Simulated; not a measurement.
# H4Br4, PBE: a self-consistent calculation at fixed positions

Program: an electronic-structure code (development build), plane waves with its own PAW datasets. The cell is strained, with displaced atoms. It was generated, and needn't be a real material.

## Input

Lengths are in Å, energies in eV and positions fractional. Keys for the starting density, mixing and convergence are left out.

```yaml
crystal:
  lattice:
    - [-5.711326, 2.896707, 3.16211]
    - [-0.010898, -2.894871, 3.140432]
    - [5.711611, 2.918456, 3.142401]
  atoms:
    - { symbol: H, position: [0.049416, 0.027279, 0.007978] }
    - { symbol: H, position: [0.949735, 0.447313, 0.508726] }
    - { symbol: H, position: [0.497175, 0.567482, 0.962719] }
    - { symbol: H, position: [0.527514, 0.007404, 0.473277] }
    - { symbol: Br, position: [0.278697, 0.55885, 0.261819] }
    - { symbol: Br, position: [0.236057, 0.065497, 0.751415] }
    - { symbol: Br, position: [0.75721, 0.091576, 0.303105] }
    - { symbol: Br, position: [0.727716, 0.548704, 0.775889] }
kpoints:
  mp_grid: { grid: [3, 4, 3], shift: [0.0, 0.5, 0.0] }
magnetization:
  spin_polarized: false
scf:
  occupations: { method: fermi_dirac }
  lower_state_search: "off"
hamiltonian:
  pseudopotentials: { kind: paw }
  xc: pbe
basis:
  ecutwfc: 420
```

## Result

- Free energy: -11187.7363 eV per cell, -1398.4670 eV per atom (its zero depends on the PAW datasets)
- Energy extrapolated to zero smearing: -11187.7204 eV per cell
- Valence electrons: 32
- k-points at the start of the run: 18
- Spin: not polarised

Electrons near each atom are the smooth valence density's integral over a sphere (radii in Å: H 0.66, Br 1.40). The spheres may overlap, only waves up to 11 Å⁻¹ are summed, and the values aren't ionic charges.

| Atom | Electrons |
|---|---|
| H 1 | 0.34 |
| H 2 | 0.35 |
| H 3 | 0.35 |
| H 4 | 0.34 |
| Br 5 | 5.80 |
| Br 6 | 5.78 |
| Br 7 | 5.76 |
| Br 8 | 5.80 |

Long-wave Fourier components of the smooth valence density, as its integral over the cell times exp(-iG·r), in electrons:

| h k l | d, Å | Re | Im |
|---|---|---|---|
| 0 0 1 | 6.846 | -1.34 | 0.37 |
| 1 0 0 | 6.843 | -1.18 | 0.11 |
| 1 0 -1 | 5.711 | 0.06 | -1.62 |
| 1 0 1 | 4.274 | -0.27 | -0.65 |
| 0 1 0 | 4.257 | -0.57 | -1.30 |
| 1 1 0 | 3.730 | 2.52 | -1.72 |
| 0 1 1 | 3.720 | -1.58 | 1.31 |
| 0 1 -1 | 3.519 | -1.07 | 0.82 |
| 1 -1 0 | 3.509 | 0.77 | 0.45 |
| 1 0 -2 | 3.479 | 3.55 | 1.66 |
| 2 0 -1 | 3.478 | -2.29 | -0.59 |
| 0 0 2 | 3.423 | -10.8 | 4.24 |
| 1 1 -1 | 3.422 | -11.4 | 3.22 |
| 2 0 0 | 3.421 | -11.5 | -0.28 |

This state isn't known to be the ground state.
